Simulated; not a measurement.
# Ba3H2Li2YFe2O5, a composed functional: a self-consistent calculation at fixed positions

Program: an electronic-structure code (development build), plane waves with its own PAW datasets. The cell is a stack of two films. It was generated, and needn't be a real material.

## Input

Lengths are in Å, energies in eV and positions fractional. Keys for the starting density, mixing and convergence are left out.

```yaml
crystal:
  lattice:
    - [7.888536, -0.062054, 0.0623]
    - [0.032945, -4.144197, -0.001139]
    - [0.06632, 0.002285, 8.172651]
  atoms:
    - { symbol: Ba, position: [0.383309, 0.717892, 0.230668] }
    - { symbol: Ba, position: [0.890182, 0.721441, 0.247853] }
    - { symbol: H, position: [0.636406, 0.204072, 0.08229] }
    - { symbol: H, position: [0.13278, 0.236159, 0.416217] }
    - { symbol: Li, position: [0.65676, 0.237274, 0.406893] }
    - { symbol: Li, position: [0.166158, 0.208514, 0.066293] }
    - { symbol: "Y", position: [0.530436, 0.54901, 0.6541] }
    - { symbol: Ba, position: [0.036958, 0.539685, 0.630091] }
    - { symbol: Fe, position: [0.283654, 0.063797, 0.868281] }
    - { symbol: Fe, position: [0.764371, 0.077285, 0.874253] }
    - { symbol: O, position: [0.021052, 0.005625, 0.866985] }
    - { symbol: O, position: [0.332483, 0.565514, 0.870959] }
    - { symbol: O, position: [0.713623, 0.558984, 0.867112] }
    - { symbol: O, position: [0.351736, 0.067281, 0.660201] }
    - { symbol: O, position: [0.714467, 0.061948, 0.65782] }
kpoints:
  mp_grid: { grid: [3, 4, 3], shift: [0.0, 0.0, 0.0] }
magnetization:
  spin_polarized: false
scf:
  occupations: { method: fermi_dirac, width: 0.0239 }
  lower_state_search: "off"
hamiltonian:
  pseudopotentials: { kind: paw }
  xc: { exchange: { slater: 0.16, rpw86: 0.84 }, correlation: lda }
basis:
  ecutwfc: 420
```

## Result

- Free energy: -34335.2256 eV per cell, -2289.0150 eV per atom (its zero depends on the PAW datasets)
- Energy extrapolated to zero smearing: -34335.2106 eV per cell
- Valence electrons: 111
- k-points at the start of the run: 19
- Spin: not polarised

Electrons near each atom are the smooth valence density's integral over a sphere (radii in Å: Ba 1.40, H 0.66, Li 1.40, Y 1.40, Fe 1.40, O 0.95). The spheres may overlap, only waves up to 11 Å⁻¹ are summed, and the values aren't ionic charges.

| Atom | Electrons |
|---|---|
| Ba 1 | 7.40 |
| Ba 2 | 7.42 |
| H 3 | 0.60 |
| H 4 | 0.66 |
| Li 5 | 2.80 |
| Li 6 | 3.29 |
| Y 7 | 8.86 |
| Ba 8 | 7.37 |
| Fe 9 | 16.11 |
| Fe 10 | 15.87 |
| O 11 | 5.57 |
| O 12 | 5.60 |
| O 13 | 5.59 |
| O 14 | 5.67 |
| O 15 | 5.66 |

Long-wave Fourier components of the smooth valence density, as its integral over the cell times exp(-iG·r), in electrons:

| h k l | d, Å | Re | Im |
|---|---|---|---|
| 0 0 1 | 8.172 | 16.7 | 38.5 |
| 1 0 0 | 7.887 | -6.34 | 0.75 |
| 1 0 1 | 5.721 | 2.39 | -8.88 |
| 1 0 -1 | 5.630 | 3.57 | 2.76 |
| 0 1 0 | 4.144 | 16.0 | -3.71 |
| 0 0 2 | 4.086 | -16.8 | 19.5 |
| 2 0 0 | 3.943 | -22.7 | 10.7 |
| 0 1 -1 | 3.697 | 2.40 | -18.1 |
| 0 1 1 | 3.695 | 27.0 | 9.96 |
| 1 1 0 | 3.692 | 5.98 | -1.07 |
| 1 0 2 | 3.652 | 1.80 | 4.48 |
| 1 -1 0 | 3.645 | 3.83 | -0.95 |
| 1 0 -2 | 3.604 | 5.14 | -5.21 |
| 2 0 1 | 3.574 | -19.4 | -8.49 |

This state isn't known to be the ground state.
